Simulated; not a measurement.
# SnSb, PBE: a self-consistent calculation at fixed positions

Program: an electronic-structure code (development build), plane waves with its own PAW datasets. The cell is a known structure type with other elements put in, at an estimated volume. It was generated, and needn't be a real material.

## Input

Lengths are in Å, energies in eV and positions fractional. Keys for the starting density, mixing and convergence are left out.

```yaml
crystal:
  lattice:
    - [0.0, 3.268315, 3.268315]
    - [3.268315, 0.0, 3.268315]
    - [3.268315, 3.268315, 0.0]
  atoms:
    - { symbol: Sn, position: [0.0, 0.0, 0.0] }
    - { symbol: Sb, position: [0.25, 0.25, 0.25] }
kpoints:
  mp_grid: { grid: [5, 5, 5], shift: [0.0, 0.0, 0.0] }
magnetization:
  spin_polarized: false
scf:
  occupations: { method: fermi_dirac }
  lower_state_search: "off"
hamiltonian:
  pseudopotentials: { kind: paw }
  xc: pbe
basis:
  ecutwfc: 420
```

## Result

- Free energy: -12508.1913 eV per cell, -6254.0956 eV per atom (its zero depends on the PAW datasets)
- Energy extrapolated to zero smearing: -12508.1489 eV per cell
- Valence electrons: 29
- k-points at the start of the run: 10
- Spin: not polarised

Electrons near each atom are the smooth valence density's integral over a sphere (radii in Å: Sn 1.40, Sb 1.40). The spheres may overlap, only waves up to 11 Å⁻¹ are summed, and the values aren't ionic charges.

| Atom | Electrons |
|---|---|
| Sn 1 | 12.28 |
| Sb 2 | 13.15 |

Long-wave Fourier components of the smooth valence density, as its integral over the cell times exp(-iG·r), in electrons:

| h k l | d, Å | Re | Im |
|---|---|---|---|
| 0 0 1 | 3.774 | 9.63 | -10.5 |
| 0 1 0 | 3.774 | 9.63 | -10.5 |
| 1 0 0 | 3.774 | 9.63 | -10.5 |
| 1 1 1 | 3.774 | 9.63 | 10.5 |
| 0 1 1 | 3.268 | -0.76 | 0.00 |
| 1 0 1 | 3.268 | -0.76 | 0.00 |
| 1 1 0 | 3.268 | -0.76 | 0.00 |
| 0 1 -1 | 2.311 | 13.2 | 0.00 |
| 1 0 -1 | 2.311 | 13.2 | 0.00 |
| 1 1 2 | 2.311 | 13.2 | 0.00 |
| 1 2 1 | 2.311 | 13.2 | 0.00 |
| 1 -1 0 | 2.311 | 13.2 | 0.00 |
| 2 1 1 | 2.311 | 13.2 | 0.00 |
| 1 1 -1 | 1.971 | 5.07 | -5.69 |

This state isn't known to be the ground state.
